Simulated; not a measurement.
# BaDy2CoO5, PBE: a self-consistent calculation at fixed positions

Program: an electronic-structure code (development build), plane waves with its own PAW datasets. The cell is strained, with displaced atoms. It was generated, and needn't be a real material.

## Input

Lengths are in Å, energies in eV and positions fractional. Keys for the starting density, mixing and convergence are left out.

```yaml
crystal:
  lattice:
    - [-0.010498, 5.767682, 0.017108]
    - [3.609551, -0.006799, 0.0065]
    - [1.789561, 2.863454, -5.7847]
  atoms:
    - { symbol: Ba, position: [0.001095, 0.989292, 0.994717] }
    - { symbol: Dy, position: [0.693859, 0.193102, 0.599821] }
    - { symbol: Dy, position: [0.29345, 0.800685, 0.403733] }
    - { symbol: Co, position: [0.505428, 0.516353, 0.991203] }
    - { symbol: O, position: [0.498665, 0.999547, 0.999854] }
    - { symbol: O, position: [0.102017, 0.357594, 0.299127] }
    - { symbol: O, position: [0.586786, 0.345442, 0.302118] }
    - { symbol: O, position: [0.881102, 0.650196, 0.700332] }
    - { symbol: O, position: [0.419154, 0.66244, 0.698533] }
kpoints:
  mp_grid: { grid: [4, 5, 3], shift: [0.0, 0.0, 0.5] }
magnetization:
  spin_polarized: false
scf:
  occupations: { method: cold, width: 0.0418 }
  lower_state_search: "off"
hamiltonian:
  pseudopotentials: { kind: paw }
  xc: pbe
basis:
  ecutwfc: 420
```

## Result

- Free energy: -35125.1381 eV per cell, -3902.7931 eV per atom (its zero depends on the PAW datasets)
- Energy extrapolated to zero smearing: -35125.1362 eV per cell
- Valence electrons: 97
- k-points at the start of the run: 31
- Spin: not polarised

Electrons near each atom are the smooth valence density's integral over a sphere (radii in Å: Ba 1.40, Dy 1.40, Co 1.39, O 0.95). The spheres may overlap, only waves up to 11 Å⁻¹ are summed, and the values aren't ionic charges.

| Atom | Electrons |
|---|---|
| Ba 1 | 7.37 |
| Dy 2 | 18.15 |
| Dy 3 | 18.08 |
| Co 4 | 17.43 |
| O 5 | 5.82 |
| O 6 | 5.63 |
| O 7 | 5.64 |
| O 8 | 5.65 |
| O 9 | 5.66 |

Long-wave Fourier components of the smooth valence density, as the integral over the cell of the density times exp(-iG·r), in electrons:

| h k l | d, Å | Re | Im |
|---|---|---|---|
| 0 0 1 | 5.796 | -6.95 | 1.38 |
| 1 0 0 | 5.176 | -25.2 | 0.66 |
| 1 0 1 | 5.152 | -24.9 | -1.18 |
| 0 1 0 | 3.450 | -6.18 | 2.13 |
| 0 1 1 | 3.443 | -8.26 | 1.45 |
| 1 0 -1 | 3.219 | 9.27 | 2.27 |
| 1 0 2 | 3.202 | 8.63 | -0.65 |
| 1 -1 0 | 3.065 | -13.4 | 0.09 |
| 1 1 1 | 3.055 | -12.1 | -2.02 |
| 0 0 2 | 2.898 | 13.8 | 1.42 |
| 2 0 1 | 2.884 | 26.9 | 1.07 |
| 1 -1 -1 | 2.710 | 29.7 | -0.09 |
| 1 -1 1 | 2.709 | 29.0 | 2.10 |
| 1 1 0 | 2.709 | 28.3 | -0.96 |

This state isn't known to be the ground state. Spin polarisation was switched off, and a magnetic state may lie much lower.
